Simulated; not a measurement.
# Tb2Pd4Si4, PBE: a self-consistent calculation at fixed positions

Program: an electronic-structure code (development build), plane waves with its own PAW datasets. The cell is disordered. It was generated, and needn't be a real material.

## Input

Lengths are in Å, energies in eV and positions fractional. Keys for the starting density, mixing and convergence are left out.

```yaml
crystal:
  lattice:
    - [7.865676, -0.52658, 0.328292]
    - [-0.732808, 6.142912, -0.882491]
    - [0.47642, -0.128699, 3.941335]
  atoms:
    - { symbol: Tb, position: [0.798319, 0.826497, 0.707461] }
    - { symbol: Tb, position: [0.014693, 0.555232, 0.052313] }
    - { symbol: Pd, position: [0.171016, 0.968917, 0.462395] }
    - { symbol: Pd, position: [0.537273, 0.940632, 0.3229] }
    - { symbol: Pd, position: [0.628904, 0.513558, 0.174761] }
    - { symbol: Pd, position: [0.29687, 0.310904, 0.895025] }
    - { symbol: Si, position: [0.963, 0.222492, 0.485931] }
    - { symbol: Si, position: [0.353388, 0.952428, 0.89802] }
    - { symbol: Si, position: [0.623653, 0.163666, 0.851303] }
    - { symbol: Si, position: [0.394709, 0.622986, 0.598922] }
kpoints:
  mp_grid: { grid: [3, 3, 5], shift: [0.5, 0.5, 0.5] }
magnetization:
  spin_polarized: false
scf:
  occupations: { method: fermi_dirac }
  lower_state_search: "off"
hamiltonian:
  pseudopotentials: { kind: paw }
  xc: pbe
basis:
  ecutwfc: 420
```

## Result

- Free energy: -50314.1914 eV per cell, -5031.4191 eV per atom (its zero depends on the PAW datasets)
- Energy extrapolated to zero smearing: -50313.3799 eV per cell
- Valence electrons: 126
- k-points at the start of the run: 23
- Spin: not polarised

Electrons near each atom are the smooth valence density's integral over a sphere (radii in Å: Tb 1.40, Pd 1.40, Si 1.40). The spheres may overlap, only waves up to 11 Å⁻¹ are summed, and the values aren't ionic charges.

| Atom | Electrons |
|---|---|
| Tb 1 | 17.05 |
| Tb 2 | 16.98 |
| Pd 3 | 17.48 |
| Pd 4 | 17.66 |
| Pd 5 | 17.46 |
| Pd 6 | 17.38 |
| Si 7 | 3.19 |
| Si 8 | 4.08 |
| Si 9 | 3.74 |
| Si 10 | 3.56 |

Long-wave Fourier components of the smooth valence density, as its integral over the cell times exp(-iG·r), in electrons:

| h k l | d, Å | Re | Im |
|---|---|---|---|
| 1 0 0 | 7.680 | -6.07 | -1.37 |
| 0 1 0 | 6.058 | 3.59 | 13.0 |
| 1 -1 0 | 5.185 | 14.6 | -12.9 |
| 1 1 0 | 4.419 | -28.2 | -1.12 |
| 0 0 1 | 3.868 | 6.27 | -6.96 |
| 2 0 0 | 3.840 | -3.56 | -15.9 |
| 1 0 1 | 3.655 | 5.94 | 12.9 |
| 0 1 -1 | 3.527 | -42.0 | -17.6 |
| 2 -1 0 | 3.513 | -13.1 | -6.97 |
| 1 -1 1 | 3.505 | -9.56 | 20.8 |
| 1 0 -1 | 3.284 | -2.18 | -12.6 |
| 0 1 1 | 3.046 | -31.9 | -6.39 |
| 0 2 0 | 3.029 | 24.4 | 19.0 |
| 2 1 0 | 3.028 | -3.62 | 5.60 |

This state isn't known to be the ground state.
